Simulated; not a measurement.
# TbO2, PBEsol with spin-orbit coupling: a self-consistent calculation at fixed positions

Program: an electronic-structure code (development build), plane waves with its own PAW datasets. The cell is a known structure type with other elements put in, then strained and with its atoms displaced. It was generated, and needn't be a real material.

## Input

Lengths are in Å, energies in eV and positions fractional. Keys for the starting density, mixing and convergence are left out.

```yaml
crystal:
  lattice:
    - [-0.000878, 2.659718, 2.647842]
    - [2.697782, -0.007805, 2.654769]
    - [2.708064, 2.676927, -0.018086]
  atoms:
    - { symbol: Tb, position: [0.009098, 0.002707, 0.98516], spin: 6, spin_axis: [0.71118, 0.703, -0.00475] }
    - { symbol: O, position: [0.231391, 0.254646, 0.256545] }
    - { symbol: O, position: [0.737175, 0.748955, 0.755939] }
kpoints:
  mp_grid: { grid: [6, 6, 6], shift: [0.0, 0.5, 0.0] }
magnetization:
  noncollinear: true
  spin_orbit: true
scf:
  occupations: { method: gaussian, width: 0.1702 }
hamiltonian:
  pseudopotentials: { kind: paw_fr }
  xc: pbesol
basis:
  ecutwfc: 420
```

## Result

- Free energy: -10973.9908 eV per cell, -3657.9969 eV per atom (its zero depends on the PAW datasets)
- Energy extrapolated to zero smearing: -10973.9859 eV per cell
- Valence electrons: 31
- k-points at the start of the run: 216
- Spin: spinor wavefunctions
- Total spin moment of the cell: about (6.9, 0.1, 0.1) μB

Electrons near each atom are the smooth valence density's integral over a sphere (radii in Å: Tb 1.40, O 0.95). The spheres may overlap, only waves up to 11 Å⁻¹ are summed, and the values aren't ionic charges. The spin moments are the program's own, under a smooth weight round each atom that overlaps its neighbours', so an atom can show some of a neighbour's spin and they needn't add up to the total.

| Atom | Electrons | Spin moment (x, y, z), μB |
|---|---|---|
| Tb 1 | 16.82 | 6.04, 0.06, 0.10 |
| O 2 | 5.63 | 0.46, 0.01, 0.01 |
| O 3 | 5.63 | 0.46, 0.01, 0.01 |

Long-wave Fourier components of the smooth valence density, as its integral over the cell times exp(-iG·r), in electrons:

| h k l | d, Å | Re | Im |
|---|---|---|---|
| 0 0 1 | 3.110 | 11.7 | 1.09 |
| 0 1 0 | 3.095 | 11.5 | -0.20 |
| 1 0 0 | 3.084 | 11.8 | -0.64 |
| 1 1 1 | 3.082 | 11.7 | 0.22 |
| 0 1 1 | 2.703 | 2.07 | 1.23 |
| 1 0 1 | 2.672 | 2.07 | -0.12 |
| 1 1 0 | 2.660 | 2.05 | -1.50 |
| 1 1 2 | 1.904 | 12.5 | 0.83 |
| 1 0 -1 | 1.900 | 12.4 | -0.27 |
| 1 -1 0 | 1.897 | 12.4 | 0.34 |
| 0 1 -1 | 1.894 | 12.4 | -0.60 |
| 1 2 1 | 1.892 | 12.4 | 0.22 |
| 2 1 1 | 1.877 | 12.2 | 0.54 |
| 0 1 2 | 1.631 | 5.38 | 0.88 |

This state isn't known to be the ground state. An open f shell has many self-consistent states, and a run often ends in a higher one.
